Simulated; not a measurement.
# Sr2Ag2P2, a composed functional: a self-consistent calculation at fixed positions

Program: an electronic-structure code (development build), plane waves with its own PAW datasets. The cell is a known structure type with other elements put in, at an estimated volume. It was generated, and needn't be a real material.

## Input

Lengths are in Å, energies in eV and positions fractional. Keys for the starting density, mixing and convergence are left out.

```yaml
crystal:
  lattice:
    - [4.44616, 0.0, 0.0]
    - [-2.22308, 3.850488, 0.0]
    - [0.0, 0.0, 8.139349]
  atoms:
    - { symbol: Sr, position: [0.0, 0.0, 0.0] }
    - { symbol: Sr, position: [0.0, 0.0, 0.5] }
    - { symbol: Ag, position: [0.3333, 0.6667, 0.75] }
    - { symbol: Ag, position: [0.6666, 0.3333, 0.25] }
    - { symbol: P, position: [0.3333, 0.6667, 0.25] }
    - { symbol: P, position: [0.6666, 0.3333, 0.75] }
kpoints:
  mp_grid: { grid: [5, 5, 3], shift: [0.0, 0.0, 0.5] }
magnetization:
  spin_polarized: false
scf:
  occupations: { method: cold, width: 0.0421 }
  lower_state_search: "off"
hamiltonian:
  pseudopotentials: { kind: paw }
  xc: { exchange: rpw86, correlation: vwn5 }
basis:
  ecutwfc: 420
```

## Result

- Free energy: -24204.4444 eV per cell, -4034.0741 eV per atom (its zero depends on the PAW datasets)
- Energy extrapolated to zero smearing: -24204.4444 eV per cell
- Valence electrons: 68
- k-points at the start of the run: 18
- Spin: not polarised

Electrons near each atom are the smooth valence density's integral over a sphere (radii in Å: Sr 1.40, Ag 1.40, P 1.39). The spheres may overlap, only waves up to 11 Å⁻¹ are summed, and the values aren't ionic charges.

| Atom | Electrons |
|---|---|
| Sr 1 | 8.05 |
| Sr 2 | 8.05 |
| Ag 3 | 18.22 |
| Ag 4 | 18.22 |
| P 5 | 4.61 |
| P 6 | 4.61 |

Long-wave Fourier components of the smooth valence density, as its integral over the cell times exp(-iG·r), in electrons:

| h k l | d, Å | Re | Im |
|---|---|---|---|
| 0 0 2 | 4.070 | -23.7 | 0.00 |
| 0 1 0 | 3.850 | -5.72 | 0.00 |
| 1 0 0 | 3.850 | -5.73 | -0.01 |
| 1 -1 0 | 3.850 | -5.73 | -0.01 |
| 0 1 1 | 3.481 | -19.8 | 0.00 |
| 0 1 -1 | 3.481 | 19.8 | 0.00 |
| 1 0 1 | 3.481 | 19.8 | 0.01 |
| 1 0 -1 | 3.481 | -19.8 | -0.01 |
| 1 -1 1 | 3.481 | -19.8 | -0.01 |
| 1 -1 -1 | 3.481 | 19.8 | 0.01 |
| 0 1 2 | 2.797 | 22.1 | 0.00 |
| 0 1 -2 | 2.797 | 22.1 | 0.00 |
| 1 0 2 | 2.797 | 22.1 | 0.00 |
| 1 0 -2 | 2.797 | 22.1 | 0.00 |

This state isn't known to be the ground state.
